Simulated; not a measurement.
# PbTe, PBEsol: a self-consistent calculation at fixed positions

Program: an electronic-structure code (development build), plane waves with its own PAW datasets. The cell is a known structure type with other elements put in, at an estimated volume. It was generated, and needn't be a real material.

## Input

Lengths are in Å, energies in eV and positions fractional. Keys for the starting density, mixing and convergence are left out.

```yaml
crystal:
  lattice:
    - [0.0, 3.173633, 3.173633]
    - [3.173633, 0.0, 3.173633]
    - [3.173633, 3.173633, 0.0]
  atoms:
    - { symbol: Pb, position: [0.0, 0.0, 0.0] }
    - { symbol: Te, position: [0.25, 0.25, 0.25] }
kpoints:
  mp_grid: { grid: [5, 5, 5], shift: [0.0, 0.0, 0.0] }
magnetization:
  spin_polarized: false
scf:
  occupations: { method: fermi_dirac }
  lower_state_search: "off"
hamiltonian:
  pseudopotentials: { kind: paw }
  xc: pbesol
basis:
  ecutwfc: 420
```

## Result

- Free energy: -18655.1566 eV per cell, -9327.5783 eV per atom (its zero depends on the PAW datasets)
- Energy extrapolated to zero smearing: -18655.1404 eV per cell
- Valence electrons: 30
- k-points at the start of the run: 10
- Spin: not polarised

Electrons near each atom are the smooth valence density's integral over a sphere (radii in Å: Pb 1.40, Te 1.40). The spheres may overlap, only waves up to 11 Å⁻¹ are summed, and the values aren't ionic charges.

| Atom | Electrons |
|---|---|
| Pb 1 | 12.26 |
| Te 2 | 14.34 |

Long-wave Fourier components of the smooth valence density, as its integral over the cell times exp(-iG·r), in electrons:

| h k l | d, Å | Re | Im |
|---|---|---|---|
| 0 0 1 | 3.665 | 8.93 | -11.0 |
| 0 1 0 | 3.665 | 8.93 | -11.0 |
| 1 0 0 | 3.665 | 8.93 | -11.0 |
| 1 1 1 | 3.665 | 8.93 | 11.0 |
| 0 1 1 | 3.174 | -1.93 | 0.00 |
| 1 0 1 | 3.174 | -1.93 | 0.00 |
| 1 1 0 | 3.174 | -1.93 | 0.00 |
| 0 1 -1 | 2.244 | 12.1 | 0.00 |
| 1 0 -1 | 2.244 | 12.1 | 0.00 |
| 1 1 2 | 2.244 | 12.1 | 0.00 |
| 1 2 1 | 2.244 | 12.1 | 0.00 |
| 1 -1 0 | 2.244 | 12.1 | 0.00 |
| 2 1 1 | 2.244 | 12.1 | 0.00 |
| 0 1 2 | 1.914 | 3.90 | 5.60 |

This state isn't known to be the ground state.
